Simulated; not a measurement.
# Al2CdS4, PBE with spin-orbit coupling: a self-consistent calculation at fixed positions

Program: an electronic-structure code (development build), plane waves with its own PAW datasets. The cell is a known structure type with other elements put in, at an estimated volume. It was generated, and needn't be a real material.

## Input

Lengths are in Å, energies in eV and positions fractional. Keys for the starting density, mixing and convergence are left out.

```yaml
crystal:
  lattice:
    - [0.0, 5.492714, 0.0]
    - [5.492714, 0.0, 0.0]
    - [2.746357, 2.746357, -5.134406]
  atoms:
    - { symbol: Al, position: [0.5, 0.5, 0.0] }
    - { symbol: Cd, position: [0.0, 0.0, 0.0] }
    - { symbol: Al, position: [0.75, 0.25, 0.5] }
    - { symbol: S, position: [0.397, 0.417, 0.726] }
    - { symbol: S, position: [0.583, 0.123, 0.274] }
    - { symbol: S, position: [0.877, 0.857, 0.726] }
    - { symbol: S, position: [0.143, 0.603, 0.274] }
kpoints:
  mp_grid: { grid: [4, 4, 4], shift: [0.0, 0.0, 0.0] }
magnetization:
  noncollinear: true
  spin_orbit: true
scf:
  occupations: { method: fermi_dirac }
hamiltonian:
  pseudopotentials: { kind: paw_fr }
  xc: pbe
basis:
  ecutwfc: 420
```

## Result

- Free energy: -12947.1181 eV per cell, -1849.5883 eV per atom (its zero depends on the PAW datasets)
- Energy extrapolated to zero smearing: -12947.1181 eV per cell
- Valence electrons: 50
- k-points at the start of the run: 14
- Spin: spinor wavefunctions, with every site's spin moment under 0.01 μB

Electrons near each atom are the smooth valence density's integral over a sphere (radii in Å: Al 1.40, Cd 1.40, S 1.32). The spheres may overlap, only waves up to 11 Å⁻¹ are summed, and the values aren't ionic charges.

| Atom | Electrons |
|---|---|
| Al 1 | 2.45 |
| Cd 2 | 18.78 |
| Al 3 | 2.25 |
| S 4 | 5.42 |
| S 5 | 5.42 |
| S 6 | 5.42 |
| S 7 | 5.42 |

Long-wave Fourier components of the smooth valence density, as its integral over the cell times exp(-iG·r), in electrons:

| h k l | d, Å | Re | Im |
|---|---|---|---|
| 0 0 1 | 5.134 | 14.3 | 0.00 |
| 0 1 0 | 4.843 | 13.9 | -0.60 |
| 0 1 1 | 4.843 | 13.9 | 0.60 |
| 1 0 0 | 4.843 | 13.9 | 0.60 |
| 1 0 1 | 4.843 | 13.9 | -0.60 |
| 1 1 1 | 3.884 | 15.6 | 0.00 |
| 1 -1 0 | 3.884 | 15.6 | 0.00 |
| 1 1 0 | 3.098 | 14.7 | 11.0 |
| 1 1 2 | 3.098 | 14.7 | -11.0 |
| 1 -1 1 | 3.098 | 14.7 | 11.0 |
| 1 -1 -1 | 3.098 | 14.7 | -11.0 |
| 0 1 2 | 2.905 | 13.9 | -0.59 |
| 0 1 -1 | 2.905 | 13.9 | 0.59 |
| 1 0 2 | 2.905 | 13.9 | 0.59 |

This state isn't known to be the ground state.
